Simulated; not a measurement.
# C2Os2Ba, PBE: a self-consistent calculation at fixed positions

Program: an electronic-structure code (development build), plane waves with its own PAW datasets. The cell is a known structure type with other elements put in, at an estimated volume. It was generated, and needn't be a real material.

## Input

Lengths are in Å, energies in eV and positions fractional. Keys for the starting density, mixing and convergence are left out.

```yaml
crystal:
  lattice:
    - [2.034428, 3.52373, 0.0]
    - [-2.034428, 3.52373, 0.0]
    - [0.0, 0.0, 6.881892]
  atoms:
    - { symbol: C, position: [0.3333, 0.3334, 0.2641] }
    - { symbol: C, position: [0.6667, 0.6666, 0.7359] }
    - { symbol: Os, position: [0.3333, 0.3334, 0.6274] }
    - { symbol: Os, position: [0.6667, 0.6666, 0.3726] }
    - { symbol: Ba, position: [0.0, 0.0, 0.0] }
kpoints:
  mp_grid: { grid: [5, 5, 3], shift: [0.0, 0.0, 0.5] }
magnetization:
  spin_polarized: false
scf:
  occupations: { method: methfessel_paxton, width: 0.1611 }
  lower_state_search: "off"
hamiltonian:
  pseudopotentials: { kind: paw }
  xc: pbe
basis:
  ecutwfc: 420
```

## Result

- Free energy: -29212.9172 eV per cell, -5842.5834 eV per atom (its zero depends on the PAW datasets)
- Energy extrapolated to zero smearing: -29212.9174 eV per cell
- Valence electrons: 50
- k-points at the start of the run: 24
- Spin: not polarised

Electrons near each atom are the smooth valence density's integral over a sphere (radii in Å: C 1.06, Os 1.40, Ba 1.40). The spheres may overlap, only waves up to 11 Å⁻¹ are summed, and the values aren't ionic charges.

| Atom | Electrons |
|---|---|
| C 1 | 3.33 |
| C 2 | 3.33 |
| Os 3 | 14.38 |
| Os 4 | 14.38 |
| Ba 5 | 7.44 |

Long-wave Fourier components of the smooth valence density, as its integral over the cell times exp(-iG·r), in electrons:

| h k l | d, Å | Re | Im |
|---|---|---|---|
| 0 0 1 | 6.882 | -12.5 | 0.00 |
| 0 1 0 | 3.524 | -8.61 | 0.00 |
| 1 0 0 | 3.524 | -8.60 | 0.00 |
| 1 1 0 | 3.524 | -8.60 | 0.00 |
| 0 0 2 | 3.441 | -1.58 | 0.00 |
| 0 1 1 | 3.136 | 18.0 | 0.00 |
| 0 1 -1 | 3.136 | 2.88 | 0.00 |
| 1 0 1 | 3.136 | 18.0 | 0.00 |
| 1 0 -1 | 3.136 | 2.87 | 0.00 |
| 1 1 1 | 3.136 | 2.87 | 0.00 |
| 1 1 -1 | 3.136 | 18.0 | 0.00 |
| 0 1 2 | 2.462 | -7.70 | 0.00 |
| 0 1 -2 | 2.462 | 15.9 | 0.00 |
| 1 0 2 | 2.462 | -7.70 | 0.00 |

This state isn't known to be the ground state.
